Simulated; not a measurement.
# MnZn4P3, r2SCAN: a self-consistent calculation at fixed positions

Program: an electronic-structure code (development build), plane waves with its own PAW datasets. The cell is a known structure type with other elements put in, then strained and with its atoms displaced. It was generated, and needn't be a real material.

## Input

Lengths are in Å, energies in eV and positions fractional. Keys for the starting density, mixing and convergence are left out.

```yaml
crystal:
  lattice:
    - [3.719501, -0.016231, 0.056511]
    - [-0.016231, 3.759199, -0.096278]
    - [0.140174, -0.238815, 9.319748]
  atoms:
    - { symbol: Mn, position: [0.98795, 0.019877, 0.54732] }
    - { symbol: Zn, position: [0.911133, 0.535252, 0.15512] }
    - { symbol: Zn, position: [0.438419, 0.960433, 0.161346] }
    - { symbol: Zn, position: [0.022056, 0.49323, 0.844874] }
    - { symbol: Zn, position: [0.521707, 0.006117, 0.861382] }
    - { symbol: P, position: [0.503617, 0.512443, 0.266855] }
    - { symbol: P, position: [0.550258, 0.556224, 0.71998] }
    - { symbol: P, position: [0.969094, 0.014975, 0.005491] }
kpoints:
  mp_grid: { grid: [5, 5, 2], shift: [0.0, 0.5, 0.5] }
magnetization:
  spin_polarized: false
scf:
  occupations: { method: gaussian, width: 0.0372 }
  lower_state_search: "off"
hamiltonian:
  pseudopotentials: { kind: paw }
  xc: r2scan
basis:
  ecutwfc: 500
```

## Result

- Free energy: -19474.9187 eV per cell, -2434.3648 eV per atom (its zero depends on the PAW datasets)
- Energy extrapolated to zero smearing: -19474.9187 eV per cell
- Valence electrons: 78
- k-points at the start of the run: 25
- Spin: not polarised

Electrons near each atom are the smooth valence density's integral over a sphere (radii in Å: Mn 1.40, Zn 1.40, P 1.39). The spheres may overlap, only waves up to 11 Å⁻¹ are summed, and the values aren't ionic charges.

| Atom | Electrons |
|---|---|
| Mn 1 | 13.71 |
| Zn 2 | 12.41 |
| Zn 3 | 12.18 |
| Zn 4 | 11.98 |
| Zn 5 | 12.09 |
| P 6 | 5.64 |
| P 7 | 5.03 |
| P 8 | 5.26 |

Long-wave Fourier components of the smooth valence density, as its integral over the cell times exp(-iG·r), in electrons:

| h k l | d, Å | Re | Im |
|---|---|---|---|
| 0 0 1 | 9.307 | 15.7 | 3.01 |
| 0 0 2 | 4.654 | -6.39 | -6.93 |
| 0 1 0 | 3.755 | 8.84 | 3.08 |
| 1 0 0 | 3.718 | 8.14 | 3.76 |
| 0 1 -1 | 3.546 | -11.0 | 0.06 |
| 1 0 1 | 3.489 | -8.28 | 5.25 |
| 0 1 1 | 3.423 | -3.21 | 5.49 |
| 1 0 -1 | 3.418 | -8.74 | -4.27 |
| 0 0 3 | 3.103 | -35.8 | 11.8 |
| 0 1 -2 | 2.998 | 11.2 | 1.47 |
| 1 0 2 | 2.948 | 14.6 | -5.31 |
| 1 0 -2 | 2.863 | 10.4 | 6.07 |
| 0 1 2 | 2.852 | 17.6 | -8.04 |
| 1 -1 0 | 2.652 | -15.5 | -1.99 |

This state isn't known to be the ground state.
